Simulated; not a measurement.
# Hf2Si4, r2SCAN0: a self-consistent calculation at fixed positions

Program: an electronic-structure code (development build), plane waves with its own PAW datasets. The cell is a known structure type with other elements put in, at an estimated volume. It was generated, and needn't be a real material.

## Input

Lengths are in Å, energies in eV and positions fractional. Keys for the starting density, mixing and convergence are left out.

```yaml
crystal:
  lattice:
    - [0.0, 3.768962, 3.768962]
    - [3.768962, 0.0, 3.768962]
    - [3.768962, 3.768962, 0.0]
  atoms:
    - { symbol: Hf, position: [0.0, 0.0, 0.0] }
    - { symbol: Hf, position: [0.25, 0.25, 0.25] }
    - { symbol: Si, position: [0.625, 0.625, 0.625] }
    - { symbol: Si, position: [0.125, 0.625, 0.625] }
    - { symbol: Si, position: [0.625, 0.625, 0.125] }
    - { symbol: Si, position: [0.625, 0.125, 0.625] }
kpoints:
  mp_grid: { grid: [3, 3, 3], shift: [0, 0, 0] }
magnetization:
  spin_polarized: false
scf:
  occupations: { method: cold, width: 0.0613 }
hamiltonian:
  pseudopotentials: { kind: paw }
  xc: r2scan0
basis:
  ecutwfc: 500
```

## Result

The hybrid ran on the mesh above. Its free energy and density were then corrected to a 4×4×4 mesh, by adding the change that an r2SCAN run showed between the two meshes.

- Free energy: -34012.0358 eV per cell, -5668.6726 eV per atom (its zero depends on the PAW datasets)
- Valence electrons: 68
- k-points at the start of the run: 4
- Spin: not polarised

Electrons near each atom are the smooth valence density's integral over a sphere (radii in Å: Hf 1.40, Si 1.40). The spheres may overlap, only waves up to 11 Å⁻¹ are summed, and the values aren't ionic charges.

| Atom | Electrons |
|---|---|
| Hf 1 | 23.79 |
| Hf 2 | 23.79 |
| Si 3 | 3.32 |
| Si 4 | 3.32 |
| Si 5 | 3.32 |
| Si 6 | 3.32 |

Long-wave Fourier components of the smooth valence density, as the integral over the cell of the density times exp(-iG·r), in electrons:

| h k l | d, Å | Re | Im |
|---|---|---|---|
| 0 0 1 | 4.352 | 17.9 | -17.9 |
| 0 1 0 | 4.352 | 17.9 | -17.9 |
| 1 0 0 | 4.352 | 17.9 | -17.9 |
| 1 1 1 | 4.352 | 17.9 | 17.9 |
| 0 1 -1 | 2.665 | 31.7 | 0.00 |
| 1 0 -1 | 2.665 | 31.7 | 0.00 |
| 1 1 2 | 2.665 | 31.7 | 0.00 |
| 1 2 1 | 2.665 | 31.7 | 0.00 |
| 1 -1 0 | 2.665 | 31.7 | 0.00 |
| 2 1 1 | 2.665 | 31.7 | 0.00 |
| 0 1 2 | 2.273 | 14.1 | 14.1 |
| 0 2 1 | 2.273 | 14.1 | 14.1 |
| 1 0 2 | 2.273 | 14.1 | 14.1 |
| 1 1 -1 | 2.273 | 14.1 | -14.1 |

This state isn't known to be the ground state.
